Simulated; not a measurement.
# Ag2AsKO4, PBE: a self-consistent calculation at fixed positions

Program: an electronic-structure code (development build), plane waves with its own PAW datasets. The cell is a slab in vacuum. It was generated, and needn't be a real material.

## Input

Lengths are in Å, energies in eV and positions fractional. Keys for the starting density, mixing and convergence are left out.

```yaml
crystal:
  lattice:
    - [5.517704, 0.0, 0.0]
    - [-0.901248, -5.445718, 0.0]
    - [0.0, 0.0, 21.94145131]
  atoms:
    - { symbol: Ag, position: [0.697275, 0.208191, 0.42061272] }
    - { symbol: Ag, position: [0.218898, 0.693183, 0.41882754] }
    - { symbol: As, position: [0.721987, 0.698863, 0.51795738] }
    - { symbol: K, position: [0.18928, 0.183946, 0.51712731] }
    - { symbol: O, position: [0.40512, 0.734538, 0.52019869] }
    - { symbol: O, position: [0.828195, 0.845959, 0.58117246] }
    - { symbol: O, position: [0.755727, 0.404615, 0.5142209] }
    - { symbol: O, position: [0.850757, 0.824385, 0.4475142] }
kpoints:
  mp_grid: { grid: [4, 4, 1], shift: [0.0, 0.0, 0.0] }
magnetization:
  spin_polarized: false
scf:
  occupations: { method: fermi_dirac }
hamiltonian:
  pseudopotentials: { kind: paw }
  xc: pbe
basis:
  ecutwfc: 420
efield:
  axis: 3
  dipole_correction: true
```

## Result

- Free energy: -23839.6136 eV per cell, -2979.9517 eV per atom (its zero depends on the PAW datasets)
- Energy extrapolated to zero smearing: -23839.5652 eV per cell
- Valence electrons: 86
- k-points at the start of the run: 10
- Spin: not polarised

Electrons near each atom are the smooth valence density's integral over a sphere (radii in Å: Ag 1.40, As 1.40, K 1.40, O 0.95). The spheres may overlap, only waves up to 11 Å⁻¹ are summed, and the values aren't ionic charges.

| Atom | Electrons |
|---|---|
| Ag 1 | 17.79 |
| Ag 2 | 17.79 |
| As 3 | 16.38 |
| K 4 | 7.82 |
| O 5 | 5.57 |
| O 6 | 5.65 |
| O 7 | 5.72 |
| O 8 | 5.62 |

Long-wave Fourier components of the smooth valence density, as its integral over the cell times exp(-iG·r), in electrons:

| h k l | d, Å | Re | Im |
|---|---|---|---|
| 0 0 1 | 21.942 | -79.3 | -13.1 |
| 0 0 2 | 10.971 | 61.1 | 21.9 |
| 0 0 3 | 7.314 | -36.7 | -23.3 |
| 0 0 4 | 5.485 | 12.7 | 17.1 |
| 0 1 0 | 5.446 | -2.02 | 17.2 |
| 1 0 0 | 5.444 | -0.16 | 17.3 |
| 0 1 1 | 5.285 | 0.53 | -15.2 |
| 0 1 -1 | 5.285 | 4.09 | -17.0 |
| 1 0 1 | 5.284 | -1.77 | -15.7 |
| 1 0 -1 | 5.284 | 2.58 | -17.1 |
| 0 1 2 | 4.878 | 0.01 | 11.9 |
| 0 1 -2 | 4.878 | -6.25 | 14.4 |
| 1 0 2 | 4.876 | 2.54 | 13.0 |
| 1 0 -2 | 4.876 | -4.69 | 14.9 |

This state isn't known to be the ground state.
